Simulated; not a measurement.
# Ir4C2B4Ce2, PBE: a self-consistent calculation at fixed positions

Program: an electronic-structure code (development build), plane waves with its own PAW datasets. The cell is disordered. It was generated, and needn't be a real material.

## Input

Lengths are in Å, energies in eV and positions fractional. Keys for the starting density, mixing and convergence are left out.

```yaml
crystal:
  lattice:
    - [4.916624, 0.159195, -0.505564]
    - [1.036811, 5.934638, 0.225234]
    - [0.295196, -0.321201, 5.548205]
  atoms:
    - { symbol: Ir, position: [0.504972, 0.900231, 0.995204] }
    - { symbol: Ir, position: [0.94136, 0.833888, 0.775992] }
    - { symbol: Ir, position: [0.228439, 0.494947, 0.583925] }
    - { symbol: Ir, position: [0.280483, 0.300323, 0.07658] }
    - { symbol: C, position: [0.928668, 0.345577, 0.39936] }
    - { symbol: C, position: [0.790961, 0.092689, 0.422965] }
    - { symbol: B, position: [0.786129, 0.797379, 0.401565] }
    - { symbol: B, position: [0.570017, 0.361378, 0.360182] }
    - { symbol: B, position: [0.009953, 0.581097, 0.237299] }
    - { symbol: B, position: [0.364034, 0.63576, 0.258005] }
    - { symbol: Ce, position: [0.309392, 0.0128, 0.488686] }
    - { symbol: Ce, position: [0.739473, 0.428164, 0.862719] }
kpoints:
  mp_grid: { grid: [4, 3, 3], shift: [0.5, 0.5, 0.0] }
magnetization:
  spin_polarized: false
scf:
  occupations: { method: fermi_dirac }
  lower_state_search: "off"
hamiltonian:
  pseudopotentials: { kind: paw }
  xc: pbe
basis:
  ecutwfc: 420
```

## Result

- Free energy: -62012.9522 eV per cell, -5167.7460 eV per atom (its zero depends on the PAW datasets)
- Energy extrapolated to zero smearing: -62012.7906 eV per cell
- Valence electrons: 112
- k-points at the start of the run: 18
- Spin: not polarised

Electrons near each atom are the smooth valence density's integral over a sphere (radii in Å: Ir 1.40, C 1.06, B 1.15, Ce 1.40). The spheres may overlap, only waves up to 11 Å⁻¹ are summed, and the values aren't ionic charges.

| Atom | Electrons |
|---|---|
| Ir 1 | 16.03 |
| Ir 2 | 16.09 |
| Ir 3 | 16.45 |
| Ir 4 | 16.30 |
| C 5 | 3.89 |
| C 6 | 3.73 |
| B 7 | 2.89 |
| B 8 | 3.29 |
| B 9 | 3.22 |
| B 10 | 2.98 |
| Ce 11 | 9.65 |
| Ce 12 | 9.53 |

Long-wave Fourier components of the smooth valence density, as its integral over the cell times exp(-iG·r), in electrons:

| h k l | d, Å | Re | Im |
|---|---|---|---|
| 0 1 0 | 5.908 | -2.67 | 0.95 |
| 0 0 1 | 5.558 | 4.86 | 9.78 |
| 1 0 0 | 4.840 | -2.26 | -15.4 |
| 1 1 0 | 4.172 | -19.2 | 13.6 |
| 0 1 -1 | 4.049 | 20.8 | 0.11 |
| 0 1 1 | 4.048 | -6.74 | 0.55 |
| 1 0 -1 | 3.744 | -6.39 | -5.28 |
| 1 0 1 | 3.563 | -19.2 | 15.7 |
| 1 -1 0 | 3.426 | 3.38 | 4.90 |
| 1 1 -1 | 3.408 | -3.91 | -13.7 |
| 1 1 1 | 3.270 | -21.7 | -1.75 |
| 1 -1 -1 | 2.963 | -1.84 | -5.90 |
| 0 2 0 | 2.954 | 6.52 | 26.5 |
| 1 -1 1 | 2.871 | 9.37 | 0.06 |

This state isn't known to be the ground state.
